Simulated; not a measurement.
# Te6Cs2Sb, PBE: a self-consistent calculation at fixed positions

Program: an electronic-structure code (development build), plane waves with its own PAW datasets. The cell is a known structure type with other elements put in, at an estimated volume. It was generated, and needn't be a real material.

## Input

Lengths are in Å, energies in eV and positions fractional. Keys for the starting density, mixing and convergence are left out.

```yaml
crystal:
  lattice:
    - [0.0, 5.534129, 5.534129]
    - [5.534129, 0.0, 5.534129]
    - [5.534129, 5.534129, 0.0]
  atoms:
    - { symbol: Te, position: [0.75, 0.25, 0.25] }
    - { symbol: Te, position: [0.25, 0.75, 0.25] }
    - { symbol: Te, position: [0.25, 0.75, 0.75] }
    - { symbol: Te, position: [0.75, 0.25, 0.75] }
    - { symbol: Te, position: [0.25, 0.25, 0.75] }
    - { symbol: Te, position: [0.75, 0.75, 0.25] }
    - { symbol: Cs, position: [0.25, 0.25, 0.25] }
    - { symbol: Cs, position: [0.75, 0.75, 0.75] }
    - { symbol: Sb, position: [0.0, 0.0, 0.0] }
kpoints:
  mp_grid: { grid: [3, 3, 3], shift: [0.0, 0.0, 0.0] }
magnetization:
  spin_polarized: false
scf:
  occupations: { method: fermi_dirac }
  lower_state_search: "off"
hamiltonian:
  pseudopotentials: { kind: paw }
  xc: pbe
basis:
  ecutwfc: 420
```

## Result

- Free energy: -59706.6443 eV per cell, -6634.0716 eV per atom (its zero depends on the PAW datasets)
- Energy extrapolated to zero smearing: -59706.5008 eV per cell
- Valence electrons: 129
- k-points at the start of the run: 4
- Spin: not polarised

Electrons near each atom are the smooth valence density's integral over a sphere (radii in Å: Te 1.40, Cs 1.40, Sb 1.40). The spheres may overlap, only waves up to 11 Å⁻¹ are summed, and the values aren't ionic charges.

| Atom | Electrons |
|---|---|
| Te 1 | 14.01 |
| Te 2 | 14.01 |
| Te 3 | 14.01 |
| Te 4 | 14.01 |
| Te 5 | 14.01 |
| Te 6 | 14.01 |
| Cs 7 | 6.70 |
| Cs 8 | 6.70 |
| Sb 9 | 13.24 |

Long-wave Fourier components of the smooth valence density, as its integral over the cell times exp(-iG·r), in electrons:

| h k l | d, Å | Re | Im |
|---|---|---|---|
| 0 1 0 | 6.390 | 13.0 | 0.00 |
| 1 0 0 | 6.390 | 13.0 | 0.00 |
| 1 1 1 | 6.390 | 13.0 | 0.00 |
| 0 0 1 | 6.390 | 13.0 | 0.00 |
| 0 1 1 | 5.534 | 26.5 | 0.00 |
| 1 0 1 | 5.534 | 26.5 | 0.00 |
| 1 1 0 | 5.534 | 26.5 | 0.00 |
| 1 -1 0 | 3.913 | -3.23 | 0.00 |
| 0 1 -1 | 3.913 | -3.23 | 0.00 |
| 1 0 -1 | 3.913 | -3.23 | 0.00 |
| 1 1 2 | 3.913 | -3.23 | 0.00 |
| 1 2 1 | 3.913 | -3.23 | 0.00 |
| 2 1 1 | 3.913 | -3.23 | 0.00 |
| 0 2 1 | 3.337 | 9.61 | 0.00 |

This state isn't known to be the ground state.
